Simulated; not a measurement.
# Fe4As2O10, PBE +U: a self-consistent calculation at fixed positions

Program: an electronic-structure code (development build), plane waves with its own PAW datasets. The cell is a known structure type with other elements put in, at an estimated volume. It was generated, and needn't be a real material.

## Input

Lengths are in Å, energies in eV and positions fractional. Keys for the starting density, mixing and convergence are left out.

```yaml
crystal:
  lattice:
    - [5.74545454, 0.0, 0.0]
    - [1.51023638, 6.43894004, 0.0]
    - [-0.22337287, -1.39838284, 5.38293949]
  atoms:
    - { symbol: Fe, position: [0.7499, 0.5008, 0.3925], spin: 4.0 }
    - { symbol: Fe, position: [0.2501, 0.4992, 0.6075], spin: -4.0 }
    - { symbol: Fe, position: [0.2647, 0.1869, 0.0214], spin: 4.0 }
    - { symbol: Fe, position: [0.7353, 0.8131, 0.9786], spin: -4.0 }
    - { symbol: As, position: [0.7518, 0.276, 0.8316] }
    - { symbol: As, position: [0.2482, 0.724, 0.1684] }
    - { symbol: O, position: [0.032, 0.14, 0.764] }
    - { symbol: O, position: [0.968, 0.86, 0.236] }
    - { symbol: O, position: [0.612, 0.125, 0.942] }
    - { symbol: O, position: [0.388, 0.875, 0.058] }
    - { symbol: O, position: [0.614, 0.333, 0.581] }
    - { symbol: O, position: [0.386, 0.667, 0.419] }
    - { symbol: O, position: [0.253, 0.498, 0.956] }
    - { symbol: O, position: [0.747, 0.502, 0.044] }
    - { symbol: O, position: [0.112, 0.302, 0.353] }
    - { symbol: O, position: [0.888, 0.698, 0.647] }
kpoints:
  mp_grid: { grid: [3, 3, 4], shift: [0.0, 0.0, 0.5] }
magnetization:
  spin_polarized: true
scf:
  occupations: { method: fermi_dirac }
hamiltonian:
  pseudopotentials: { kind: paw }
  xc: pbe
  hubbard:
    projectors: all-electron-ortho-atomic
    sites: [{ species: Fe, l: d, u_eff: 4.93 }]
basis:
  ecutwfc: 420
```

## Result

- Free energy: -33293.9752 eV per cell, -2080.8735 eV per atom (its zero depends on the PAW datasets)
- Energy extrapolated to zero smearing: -33293.9740 eV per cell
- Valence electrons: 154
- k-points at the start of the run: 18
- Spin: collinear
- Total spin moment of the cell: about 2.0 μB

Electrons near each atom are the smooth valence density's integral over a sphere (radii in Å: Fe 1.40, As 1.40, O 0.95). The spheres may overlap, only waves up to 11 Å⁻¹ are summed, and the values aren't ionic charges. The spin moments are the program's own, from other spheres that don't overlap.

| Atom | Electrons | Spin moment, μB |
|---|---|---|
| Fe 1 | 15.53 | 3.77 |
| Fe 2 | 15.73 | -3.24 |
| Fe 3 | 15.50 | 3.80 |
| Fe 4 | 15.73 | -3.25 |
| As 5 | 17.32 | 0.00 |
| As 6 | 17.33 | 0.00 |
| O 7 | 5.81 | 0.11 |
| O 8 | 5.82 | -0.02 |
| O 9 | 5.89 | 0.05 |
| O 10 | 5.89 | 0.03 |
| O 11 | 5.86 | 0.05 |
| O 12 | 5.87 | 0.03 |
| O 13 | 5.91 | 0.03 |
| O 14 | 5.91 | 0.04 |
| O 15 | 5.64 | 0.27 |
| O 16 | 5.63 | 0.25 |

Long-wave Fourier components of the smooth valence density, as its integral over the cell times exp(-iG·r), in electrons:

| h k l | d, Å | Re | Im |
|---|---|---|---|
| 0 1 0 | 6.232 | -27.2 | 0.19 |
| 1 0 0 | 5.593 | 0.29 | 0.00 |
| 0 0 1 | 5.383 | 23.7 | 0.08 |
| 1 1 0 | 4.726 | 3.25 | 0.24 |
| 0 1 -1 | 4.700 | 8.45 | 0.27 |
| 1 0 1 | 3.916 | -20.1 | 0.30 |
| 1 1 -1 | 3.906 | 0.37 | 0.00 |
| 1 0 -1 | 3.842 | 6.49 | 0.38 |
| 1 -1 0 | 3.762 | 0.30 | 0.20 |
| 0 1 1 | 3.645 | 53.1 | 0.03 |
| 1 -1 1 | 3.353 | -8.13 | -0.01 |
| 1 1 1 | 3.279 | -30.9 | -0.19 |
| 0 2 0 | 3.116 | -16.5 | 0.15 |
| 0 2 -1 | 3.050 | -30.3 | 0.09 |

A later search on this cell and these settings reached a state 2.4 meV per atom lower, so the state above isn't the ground state.
